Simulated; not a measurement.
# Fe6N2, r2SCAN: a self-consistent calculation at fixed positions

Program: an electronic-structure code (development build), plane waves with its own PAW datasets. The cell is strained, with displaced atoms. It was generated, and needn't be a real material.

## Input

Lengths are in Å, energies in eV and positions fractional. Keys for the starting density, mixing and convergence are left out.

```yaml
crystal:
  lattice:
    - [4.734253, -0.00159, 0.001878]
    - [-2.368504, 4.100295, -0.005044]
    - [0.001755, -0.004429, 4.422672]
  atoms:
    - { symbol: Fe, position: [0.015821, 0.340609, 0.249952], spin: 4.0 }
    - { symbol: Fe, position: [0.687913, 0.675985, 0.252355], spin: 4.0 }
    - { symbol: Fe, position: [0.341608, 0.995994, 0.242628], spin: 4.0 }
    - { symbol: Fe, position: [0.657324, 0.995899, 0.753183], spin: 4.0 }
    - { symbol: Fe, position: [0.338707, 0.336289, 0.74316], spin: 4.0 }
    - { symbol: Fe, position: [0.002473, 0.667886, 0.752177], spin: 4.0 }
    - { symbol: "N", position: [0.008775, 0.007555, 0.989468], spin: 0.0 }
    - { symbol: "N", position: [0.338709, 0.676732, 0.507085], spin: 0.0 }
kpoints:
  mp_grid: { grid: [5, 5, 4], shift: [0.5, 0.0, 0.5] }
magnetization:
  spin_polarized: true
scf:
  occupations: { method: fermi_dirac, width: 0.055 }
hamiltonian:
  pseudopotentials: { kind: paw }
  xc: r2scan
total_charge: -1
basis:
  ecutwfc: 500
```

## Result

- Free energy: -27667.6759 eV per cell, -3458.4595 eV per atom (its zero depends on the PAW datasets)
- Energy extrapolated to zero smearing: -27667.6440 eV per cell
- Valence electrons: 107
- k-points at the start of the run: 50
- Spin: collinear
- Total spin moment of the cell: about 14.4 μB

Electrons near each atom are the smooth valence density's integral over a sphere (radii in Å: Fe 1.40, N 1.02). The spheres may overlap, only waves up to 11 Å⁻¹ are summed, and the values aren't ionic charges. The spin moments are the program's own, from other spheres that don't overlap.

| Atom | Electrons | Spin moment, μB |
|---|---|---|
| Fe 1 | 16.20 | 2.42 |
| Fe 2 | 16.12 | 2.47 |
| Fe 3 | 16.23 | 2.37 |
| Fe 4 | 16.32 | 2.27 |
| Fe 5 | 16.26 | 2.34 |
| Fe 6 | 16.31 | 2.30 |
| N 7 | 5.25 | -0.02 |
| N 8 | 5.28 | -0.02 |

Long-wave Fourier components of the smooth valence density, as its integral over the cell times exp(-iG·r), in electrons:

| h k l | d, Å | Re | Im |
|---|---|---|---|
| 0 0 1 | 4.423 | 0.30 | 0.47 |
| 1 -1 0 | 4.101 | 1.11 | 2.81 |
| 0 1 0 | 4.099 | 2.21 | 4.86 |
| 1 0 0 | 4.099 | 1.73 | -4.10 |
| 1 -1 1 | 3.010 | 3.97 | -3.21 |
| 0 1 -1 | 3.010 | 5.46 | -2.60 |
| 1 0 -1 | 3.007 | 4.77 | 4.20 |
| 1 0 1 | 3.006 | 5.41 | 1.02 |
| 1 -1 -1 | 3.005 | 3.74 | -3.15 |
| 0 1 1 | 3.003 | 6.04 | -2.75 |
| 1 -2 0 | 2.368 | -25.0 | 0.99 |
| 2 -1 0 | 2.367 | -19.3 | 1.78 |
| 1 1 0 | 2.366 | -26.8 | 1.41 |
| 0 0 2 | 2.211 | -50.3 | -0.65 |

This state isn't known to be the ground state.
